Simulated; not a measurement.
# O6H6Y2, r2SCAN: a self-consistent calculation at fixed positions

Program: an electronic-structure code (development build), plane waves with its own PAW datasets. The cell is strained, with displaced atoms. It was generated, and needn't be a real material.

## Input

Lengths are in Å, energies in eV and positions fractional. Keys for the starting density, mixing and convergence are left out.

```yaml
crystal:
  lattice:
    - [6.277808, 0.036693, 0.055082]
    - [-3.107127, 5.437257, -0.074005]
    - [0.031179, -0.03037, 3.571284]
  atoms:
    - { symbol: O, position: [0.406541, 0.323844, 0.245109] }
    - { symbol: O, position: [0.064566, 0.383763, 0.757367] }
    - { symbol: O, position: [0.695497, 0.085253, 0.277646] }
    - { symbol: O, position: [0.587005, 0.666741, 0.756146] }
    - { symbol: O, position: [0.895051, 0.602154, 0.265094] }
    - { symbol: O, position: [0.318545, 0.912227, 0.739821] }
    - { symbol: H, position: [0.222051, 0.135966, 0.234738] }
    - { symbol: H, position: [0.143108, 0.25667, 0.737666] }
    - { symbol: H, position: [0.880744, 0.133931, 0.220374] }
    - { symbol: H, position: [0.750942, 0.86031, 0.772045] }
    - { symbol: H, position: [0.881816, 0.757124, 0.246416] }
    - { symbol: H, position: [0.113456, 0.870182, 0.746545] }
    - { symbol: "Y", position: [0.350283, 0.670519, 0.306671] }
    - { symbol: "Y", position: [0.686307, 0.35434, 0.752795] }
kpoints:
  mp_grid: { grid: [4, 4, 5], shift: [0.0, 0.5, 0.0] }
magnetization:
  spin_polarized: false
scf:
  occupations: { method: fermi_dirac }
  lower_state_search: "off"
hamiltonian:
  pseudopotentials: { kind: paw }
  xc: r2scan
basis:
  ecutwfc: 500
```

## Result

- Free energy: -11236.9599 eV per cell, -802.6400 eV per atom (its zero depends on the PAW datasets)
- Energy extrapolated to zero smearing: -11236.9599 eV per cell
- Valence electrons: 64
- k-points at the start of the run: 40
- Spin: not polarised

Electrons near each atom are the smooth valence density's integral over a sphere (radii in Å: O 0.95, H 0.66, Y 1.40). The spheres may overlap, only waves up to 11 Å⁻¹ are summed, and the values aren't ionic charges.

| Atom | Electrons |
|---|---|
| O 1 | 5.72 |
| O 2 | 5.76 |
| O 3 | 5.79 |
| O 4 | 5.79 |
| O 5 | 5.86 |
| O 6 | 5.71 |
| H 7 | 0.68 |
| H 8 | 0.75 |
| H 9 | 0.85 |
| H 10 | 0.72 |
| H 11 | 0.95 |
| H 12 | 0.68 |
| Y 13 | 8.88 |
| Y 14 | 8.88 |

Long-wave Fourier components of the smooth valence density, as its integral over the cell times exp(-iG·r), in electrons:

| h k l | d, Å | Re | Im |
|---|---|---|---|
| 1 0 0 | 5.469 | -10.0 | 2.09 |
| 0 1 0 | 5.455 | -11.4 | 0.20 |
| 1 -1 0 | 5.413 | -8.41 | 0.40 |
| 0 0 1 | 3.571 | -2.95 | 0.44 |
| 1 1 0 | 3.163 | 1.99 | -3.76 |
| 2 -1 0 | 3.138 | 0.55 | -1.41 |
| 1 -2 0 | 3.130 | -1.87 | 0.92 |
| 1 -1 1 | 3.014 | 3.16 | -2.84 |
| 0 1 -1 | 3.011 | -1.04 | -0.94 |
| 1 0 1 | 2.999 | 0.67 | 1.69 |
| 1 0 -1 | 2.981 | 1.35 | 0.04 |
| 0 1 1 | 2.964 | 1.06 | -2.67 |
| 1 -1 -1 | 2.948 | 0.79 | 0.10 |
| 2 0 0 | 2.734 | -4.30 | 2.68 |

This state isn't known to be the ground state.
